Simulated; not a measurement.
# CuO2Ca2Cl2, a composed functional +U: a self-consistent calculation at fixed positions

Program: an electronic-structure code (development build), plane waves with its own PAW datasets. The cell matches entry 2002174 of the Crystallography Open Database, at 0.980 times its volume per atom.

## Input

Lengths are in Å, energies in eV and positions fractional. Keys for the starting density, mixing and convergence are left out.

```yaml
crystal:
  lattice:
    - [-1.92002645, 1.92002645, 7.43724678]
    - [1.92002645, -1.92002645, 7.43724678]
    - [1.92002645, 1.92002645, -7.43724678]
  atoms:
    - { symbol: Cu, position: [0.0, 0.0, 0.0] }
    - { symbol: O, position: [0.5, 0.0, 0.5] }
    - { symbol: O, position: [0.0, 0.5, 0.5] }
    - { symbol: Ca, position: [0.3957, 0.3957, 0.0] }
    - { symbol: Ca, position: [0.6043, 0.6043, 0.0] }
    - { symbol: Cl, position: [0.1826, 0.1826, 0.0] }
    - { symbol: Cl, position: [0.8174, 0.8174, 0.0] }
kpoints:
  mp_grid: { grid: [5, 5, 7], shift: [0.0, 0.0, 0.0] }
magnetization:
  spin_polarized: false
scf:
  occupations: { method: cold, width: 0.0158 }
  lower_state_search: "off"
hamiltonian:
  pseudopotentials: { kind: paw }
  xc: { exchange: { rpw86: 0.71, slater: 0.29 }, correlation: pbe }
  hubbard: { projectors: atomic, sites: [{ species: Cu, l: d, u_eff: 5.51 }] }
basis:
  ecutwfc: 420
```

## Result

- Free energy: -13528.4456 eV per cell, -1932.6351 eV per atom (its zero depends on the PAW datasets)
- Energy extrapolated to zero smearing: -13528.4457 eV per cell
- Valence electrons: 65
- k-points at the start of the run: 54
- Spin: not polarised

Electrons near each atom are the smooth valence density's integral over a sphere (radii in Å: Cu 1.40, O 0.95, Ca 1.40, Cl 1.28). The spheres may overlap, only waves up to 11 Å⁻¹ are summed, and the values aren't ionic charges.

| Atom | Electrons |
|---|---|
| Cu 1 | 19.44 |
| O 2 | 5.68 |
| O 3 | 5.68 |
| Ca 4 | 8.49 |
| Ca 5 | 8.49 |
| Cl 6 | 6.24 |
| Cl 7 | 6.24 |

Eigenvalues of the Hubbard occupation matrices (for one spin):

- Cu 1 3d: 0.85 0.99 1.00 1.00 1.00

Long-wave Fourier components of the smooth valence density, as its integral over the cell times exp(-iG·r), in electrons:

| h k l | d, Å | Re | Im |
|---|---|---|---|
| 1 1 -1 | 7.437 | 25.8 | 0.00 |
| 2 2 -2 | 3.719 | 13.4 | 0.00 |
| 0 1 0 | 3.718 | 9.03 | 0.00 |
| 0 1 -1 | 3.718 | 9.03 | 0.00 |
| 1 0 0 | 3.718 | 9.03 | 0.00 |
| 1 0 -1 | 3.718 | 9.03 | 0.00 |
| 1 2 -2 | 3.036 | 12.0 | 0.00 |
| 1 2 -1 | 3.036 | 12.0 | 0.00 |
| 2 1 -2 | 3.036 | 12.0 | 0.00 |
| 2 1 -1 | 3.036 | 12.0 | 0.00 |
| 0 0 1 | 2.715 | 21.8 | 0.00 |
| 1 -1 0 | 2.715 | 21.8 | 0.00 |
| 0 2 -1 | 2.551 | 4.40 | 0.00 |
| 1 1 0 | 2.551 | 4.41 | 0.00 |

This state isn't known to be the ground state.
